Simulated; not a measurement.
# YPb3, PBEsol: a self-consistent calculation at fixed positions

Program: an electronic-structure code (development build), plane waves with its own PAW datasets. The cell is strained, with displaced atoms. It was generated, and needn't be a real material.

## Input

Lengths are in Å, energies in eV and positions fractional. Keys for the starting density, mixing and convergence are left out.

```yaml
crystal:
  lattice:
    - [4.79926, -0.062713, -0.065759]
    - [-0.062713, 4.788547, 0.065324]
    - [-0.065759, 0.065324, 4.862763]
  atoms:
    - { symbol: "Y", position: [0.050024, 0.00041, 0.030358] }
    - { symbol: Pb, position: [0.97607, 0.505154, 0.490781] }
    - { symbol: Pb, position: [0.395522, 0.933886, 0.526529] }
    - { symbol: Pb, position: [0.469517, 0.517159, 0.988606] }
kpoints:
  mp_grid: { grid: [4, 4, 4], shift: [0.0, 0.5, 0.5] }
magnetization:
  spin_polarized: false
scf:
  occupations: { method: fermi_dirac, width: 0.1378 }
hamiltonian:
  pseudopotentials: { kind: paw }
  xc: pbesol
basis:
  ecutwfc: 420
```

## Result

- Free energy: -39060.2159 eV per cell, -9765.0540 eV per atom (its zero depends on the PAW datasets)
- Energy extrapolated to zero smearing: -39060.1390 eV per cell
- Valence electrons: 53
- k-points at the start of the run: 32
- Spin: not polarised

Electrons near each atom are the smooth valence density's integral over a sphere (radii in Å: Y 1.40, Pb 1.40). The spheres may overlap, only waves up to 11 Å⁻¹ are summed, and the values aren't ionic charges.

| Atom | Electrons |
|---|---|
| Y 1 | 8.91 |
| Pb 2 | 12.12 |
| Pb 3 | 12.21 |
| Pb 4 | 12.11 |

Long-wave Fourier components of the smooth valence density, as its integral over the cell times exp(-iG·r), in electrons:

| h k l | d, Å | Re | Im |
|---|---|---|---|
| 0 0 1 | 4.860 | -2.87 | 0.42 |
| 1 0 0 | 4.797 | -0.96 | -9.41 |
| 0 1 0 | 4.786 | -3.69 | 5.75 |
| 1 0 -1 | 3.461 | -5.23 | 3.65 |
| 0 1 1 | 3.456 | -2.40 | -2.72 |
| 1 -1 0 | 3.432 | -2.86 | -3.02 |
| 1 0 1 | 3.369 | -3.80 | -2.89 |
| 0 1 -1 | 3.366 | -1.20 | -2.72 |
| 1 1 0 | 3.345 | 1.53 | -9.49 |
| 1 -1 -1 | 2.855 | 25.3 | 4.66 |
| 1 1 -1 | 2.756 | 20.4 | 6.30 |
| 1 1 1 | 2.756 | 21.7 | 5.26 |
| 1 -1 1 | 2.755 | 23.8 | 2.29 |
| 0 0 2 | 2.430 | 20.5 | -1.83 |

This state isn't known to be the ground state.
